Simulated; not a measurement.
# Cu2Se2, PBE +U with spin-orbit coupling: a self-consistent calculation at fixed positions

Program: an electronic-structure code (development build), plane waves with its own PAW datasets. The cell is a known structure type with other elements put in, then strained and with its atoms displaced. It was generated, and needn't be a real material.

## Input

Lengths are in Å, energies in eV and positions fractional. Keys for the starting density, mixing and convergence are left out.

```yaml
crystal:
  lattice:
    - [2.917692, 0.042021, 0.003809]
    - [0.054501, 3.762033, 0.032698]
    - [0.008397, 0.055584, 6.488435]
  atoms:
    - { symbol: Cu, position: [0.271456, 0.748111, 0.445042], spin: 1, spin_axis: [0.00129, 0.00857, 0.99996] }
    - { symbol: Cu, position: [0.754984, 0.256491, 0.551429], spin: 1, spin_axis: [0.00129, 0.00857, 0.99996] }
    - { symbol: Se, position: [0.228767, 0.256662, 0.233644] }
    - { symbol: Se, position: [0.753094, 0.75053, 0.785181] }
kpoints:
  mp_grid: { grid: [6, 5, 3], shift: [0.0, 0.0, 0.5] }
magnetization:
  noncollinear: true
  spin_orbit: true
scf:
  occupations: { method: methfessel_paxton, width: 0.2443 }
hamiltonian:
  pseudopotentials: { kind: paw_fr }
  xc: pbe
  hubbard:
    projectors: all-electron-ortho-atomic
    sites: [{ species: Cu, l: d, u_eff: 4.21 }]
basis:
  ecutwfc: 420
```

## Result

- Free energy: -24188.5643 eV per cell, -6047.1411 eV per atom (its zero depends on the PAW datasets)
- Energy extrapolated to zero smearing: -24188.5680 eV per cell
- Valence electrons: 70
- k-points at the start of the run: 90
- Spin: spinor wavefunctions, with every site's spin moment under 0.01 μB

Electrons near each atom are the smooth valence density's integral over a sphere (radii in Å: Cu 1.40, Se 1.40). The spheres may overlap, only waves up to 11 Å⁻¹ are summed, and the values aren't ionic charges.

| Atom | Electrons |
|---|---|
| Cu 1 | 18.96 |
| Cu 2 | 18.94 |
| Se 3 | 15.06 |
| Se 4 | 14.93 |

Eigenvalues of the Hubbard occupation matrices (spin and orbital together):

- Cu 1 3d: 0.96 0.96 0.98 0.98 0.98 0.98 0.99 0.99 0.99 0.99
- Cu 2 3d: 0.97 0.97 0.98 0.98 0.98 0.98 0.99 0.99 0.99 0.99

Long-wave Fourier components of the smooth valence density, as the integral over the cell of the density times exp(-iG·r), in electrons:

| h k l | d, Å | Re | Im |
|---|---|---|---|
| 0 0 1 | 6.488 | -28.9 | -0.65 |
| 0 1 0 | 3.760 | -1.31 | 0.01 |
| 0 1 1 | 3.278 | -11.8 | 1.80 |
| 0 0 2 | 3.244 | 2.30 | 3.07 |
| 0 1 -1 | 3.229 | 13.1 | 1.04 |
| 1 0 0 | 2.917 | 0.14 | 0.22 |
| 1 0 1 | 2.663 | -27.1 | 0.59 |
| 1 0 -1 | 2.658 | 30.1 | 1.33 |
| 0 1 2 | 2.477 | -22.5 | 0.66 |
| 0 1 -2 | 2.436 | 21.8 | 0.03 |
| 1 1 0 | 2.338 | 7.35 | -3.10 |
| 1 -1 0 | 2.273 | -7.42 | 3.11 |
| 1 1 1 | 2.208 | -27.0 | 2.11 |
| 1 1 -1 | 2.191 | -24.5 | 2.32 |

This state isn't known to be the ground state.
